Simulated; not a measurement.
# S6Zr2Se, PBE: a self-consistent calculation at fixed positions

Program: an electronic-structure code (development build), plane waves with its own PAW datasets. The cell is a crystal's, with a point defect. It was generated, and needn't be a real material.

## Input

Lengths are in Å, energies in eV and positions fractional. Keys for the starting density, mixing and convergence are left out.

```yaml
crystal:
  lattice:
    - [5.286405, -0.070197, 0.003072]
    - [-0.048917, 3.679471, -0.054892]
    - [-1.199971, -0.120412, 9.201839]
  atoms:
    - { symbol: S, position: [0.889303, 0.755148, 0.166284] }
    - { symbol: S, position: [0.112027, 0.249234, 0.832096] }
    - { symbol: S, position: [0.458812, 0.738683, 0.177238] }
    - { symbol: S, position: [0.549034, 0.240446, 0.826506] }
    - { symbol: Zr, position: [0.711102, 0.242893, 0.347355] }
    - { symbol: Zr, position: [0.288526, 0.748173, 0.66289] }
    - { symbol: S, position: [0.772549, 0.764166, 0.554066] }
    - { symbol: S, position: [0.230499, 0.240168, 0.443731] }
    - { symbol: Se, position: [0.089969, 0.236925, 0.087668] }
kpoints:
  mp_grid: { grid: [4, 5, 2], shift: [0.0, 0.0, 0.5] }
magnetization:
  spin_polarized: false
scf:
  occupations: { method: fermi_dirac }
hamiltonian:
  pseudopotentials: { kind: paw }
  xc: pbe
total_charge: -2
basis:
  ecutwfc: 420
```

## Result

- Free energy: -19234.8284 eV per cell, -2137.2032 eV per atom (its zero depends on the PAW datasets)
- Energy extrapolated to zero smearing: -19234.7517 eV per cell
- Valence electrons: 78
- k-points at the start of the run: 20
- Spin: not polarised

Electrons near each atom are the smooth valence density's integral over a sphere (radii in Å: S 1.32, Zr 1.40, Se 1.40). The spheres may overlap, only waves up to 11 Å⁻¹ are summed, and the values aren't ionic charges.

| Atom | Electrons |
|---|---|
| S 1 | 5.69 |
| S 2 | 5.49 |
| S 3 | 5.49 |
| S 4 | 5.41 |
| Zr 5 | 10.15 |
| Zr 6 | 10.09 |
| S 7 | 5.47 |
| S 8 | 5.45 |
| Se 9 | 15.39 |

Long-wave Fourier components of the smooth valence density, as its integral over the cell times exp(-iG·r), in electrons:

| h k l | d, Å | Re | Im |
|---|---|---|---|
| 0 0 1 | 9.200 | 1.06 | -7.70 |
| 1 0 0 | 5.241 | 6.61 | -7.19 |
| 1 0 -1 | 4.830 | 0.28 | -0.56 |
| 0 0 2 | 4.600 | -3.50 | -11.3 |
| 1 0 1 | 4.320 | 19.3 | -11.9 |
| 1 0 -2 | 3.703 | 20.0 | 7.39 |
| 0 1 0 | 3.677 | 1.88 | -12.2 |
| 0 1 -1 | 3.450 | 8.72 | -9.18 |
| 0 1 1 | 3.380 | -8.09 | -10.1 |
| 1 0 2 | 3.255 | -3.80 | -10.7 |
| 0 0 3 | 3.067 | -2.51 | -12.1 |
| 1 -1 0 | 3.054 | 2.44 | 9.28 |
| 1 1 0 | 2.968 | -0.63 | -9.02 |
| 1 -1 -1 | 2.943 | 4.35 | 11.2 |

This state isn't known to be the ground state.
